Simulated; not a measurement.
# S4Au2Sc2Rh, r2SCAN: a self-consistent calculation at fixed positions

Program: an electronic-structure code (development build), plane waves with its own PAW datasets. The cell is a crystal's, with a point defect. It was generated, and needn't be a real material.

## Input

Lengths are in Å, energies in eV and positions fractional. Keys for the starting density, mixing and convergence are left out.

```yaml
crystal:
  lattice:
    - [6.059649, 3.605633, -0.0404]
    - [-1.910874, 3.416824, 0.049699]
    - [-0.073584, 0.051254, 6.421322]
  atoms:
    - { symbol: S, position: [0.17098, 0.497974, 0.777041] }
    - { symbol: S, position: [0.675868, 0.00337, 0.766898] }
    - { symbol: S, position: [0.328819, 0.997192, 0.257675] }
    - { symbol: S, position: [0.824679, 0.510704, 0.264144] }
    - { symbol: Au, position: [0.172696, 0.488223, 0.419394] }
    - { symbol: Au, position: [0.660781, 0.007011, 0.414323] }
    - { symbol: Sc, position: [0.987741, 0.018672, 0.001198] }
    - { symbol: Sc, position: [0.496016, 0.491929, 0.999085] }
    - { symbol: Rh, position: [0.340028, 0.970321, 0.573315] }
kpoints:
  mp_grid: { grid: [3, 5, 3], shift: [0.5, 0.0, 0.5] }
magnetization:
  spin_polarized: false
scf:
  occupations: { method: fermi_dirac }
  lower_state_search: "off"
hamiltonian:
  pseudopotentials: { kind: paw }
  xc: r2scan
basis:
  ecutwfc: 500
```

## Result

- Free energy: -40652.0804 eV per cell, -4516.8978 eV per atom (its zero depends on the PAW datasets)
- Energy extrapolated to zero smearing: -40651.9897 eV per cell
- Valence electrons: 101
- k-points at the start of the run: 23
- Spin: not polarised

Electrons near each atom are the smooth valence density's integral over a sphere (radii in Å: S 1.32, Au 1.40, Sc 1.40, Rh 1.40). The spheres may overlap, only waves up to 11 Å⁻¹ are summed, and the values aren't ionic charges.

| Atom | Electrons |
|---|---|
| S 1 | 5.53 |
| S 2 | 5.50 |
| S 3 | 5.96 |
| S 4 | 5.44 |
| Au 5 | 18.21 |
| Au 6 | 18.13 |
| Sc 7 | 9.28 |
| Sc 8 | 9.29 |
| Rh 9 | 16.87 |

Long-wave Fourier components of the smooth valence density, as its integral over the cell times exp(-iG·r), in electrons:

| h k l | d, Å | Re | Im |
|---|---|---|---|
| 1 0 0 | 7.048 | -9.44 | -13.1 |
| 0 0 1 | 6.419 | -23.6 | -10.1 |
| 1 0 -1 | 4.775 | 2.29 | 13.8 |
| 1 0 1 | 4.718 | 12.7 | 8.80 |
| 0 1 0 | 3.913 | 12.5 | -0.38 |
| 2 0 0 | 3.524 | -12.0 | -10.5 |
| 1 1 0 | 3.461 | -10.1 | 11.7 |
| 1 -1 0 | 3.382 | -12.6 | 14.9 |
| 0 1 1 | 3.380 | -11.6 | 2.83 |
| 0 1 -1 | 3.304 | -8.81 | -6.38 |
| 0 0 2 | 3.210 | 21.3 | 14.8 |
| 2 0 -1 | 3.105 | 32.8 | 5.50 |
| 2 0 1 | 3.074 | 21.0 | 13.2 |
| 1 1 1 | 3.068 | 31.8 | -2.89 |

This state isn't known to be the ground state.
